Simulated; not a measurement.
# HfNiSn, PBE: a self-consistent calculation at fixed positions

Program: an electronic-structure code (development build), plane waves with its own PAW datasets. The cell matches entry 1538590 of the Crystallography Open Database, at 1.012 times its volume per atom.

## Input

Lengths are in Å, energies in eV and positions fractional. Keys for the starting density, mixing and convergence are left out.

```yaml
crystal:
  lattice:
    - [0.0, 3.053618, 3.053618]
    - [3.053618, 0.0, 3.053618]
    - [3.053618, 3.053618, 0.0]
  atoms:
    - { symbol: Hf, position: [0.0, 0.0, 0.0] }
    - { symbol: Ni, position: [0.5, 0.5, 0.5] }
    - { symbol: Sn, position: [0.25, 0.25, 0.25] }
kpoints:
  mp_grid: { grid: [5, 5, 5], shift: [0.0, 0.0, 0.0] }
magnetization:
  spin_polarized: false
scf:
  occupations: { method: fermi_dirac }
  lower_state_search: "off"
hamiltonian:
  pseudopotentials: { kind: paw }
  xc: pbe
basis:
  ecutwfc: 420
```

## Result

- Free energy: -27584.5136 eV per cell, -9194.8379 eV per atom (its zero depends on the PAW datasets)
- Energy extrapolated to zero smearing: -27584.4970 eV per cell
- Valence electrons: 58
- k-points at the start of the run: 10
- Spin: not polarised

Electrons near each atom are the smooth valence density's integral over a sphere (radii in Å: Hf 1.40, Ni 1.38, Sn 1.40). The spheres may overlap, only waves up to 11 Å⁻¹ are summed, and the values aren't ionic charges.

| Atom | Electrons |
|---|---|
| Hf 1 | 24.09 |
| Ni 2 | 17.61 |
| Sn 3 | 12.94 |

Long-wave Fourier components of the smooth valence density, as its integral over the cell times exp(-iG·r), in electrons:

| h k l | d, Å | Re | Im |
|---|---|---|---|
| 0 0 1 | 3.526 | 4.44 | -9.27 |
| 0 1 0 | 3.526 | 4.44 | -9.27 |
| 1 0 0 | 3.526 | 4.44 | -9.27 |
| 1 1 1 | 3.526 | 4.44 | 9.27 |
| 0 1 1 | 3.054 | 22.9 | 0.00 |
| 1 0 1 | 3.054 | 22.9 | 0.00 |
| 1 1 0 | 3.054 | 22.9 | 0.00 |
| 0 1 -1 | 2.159 | 30.1 | 0.00 |
| 1 0 -1 | 2.159 | 30.1 | 0.00 |
| 1 1 2 | 2.159 | 30.1 | 0.00 |
| 1 2 1 | 2.159 | 30.1 | 0.00 |
| 1 -1 0 | 2.159 | 30.1 | 0.00 |
| 2 1 1 | 2.159 | 30.1 | 0.00 |
| 0 1 2 | 1.841 | 1.26 | 4.54 |

This state isn't known to be the ground state.
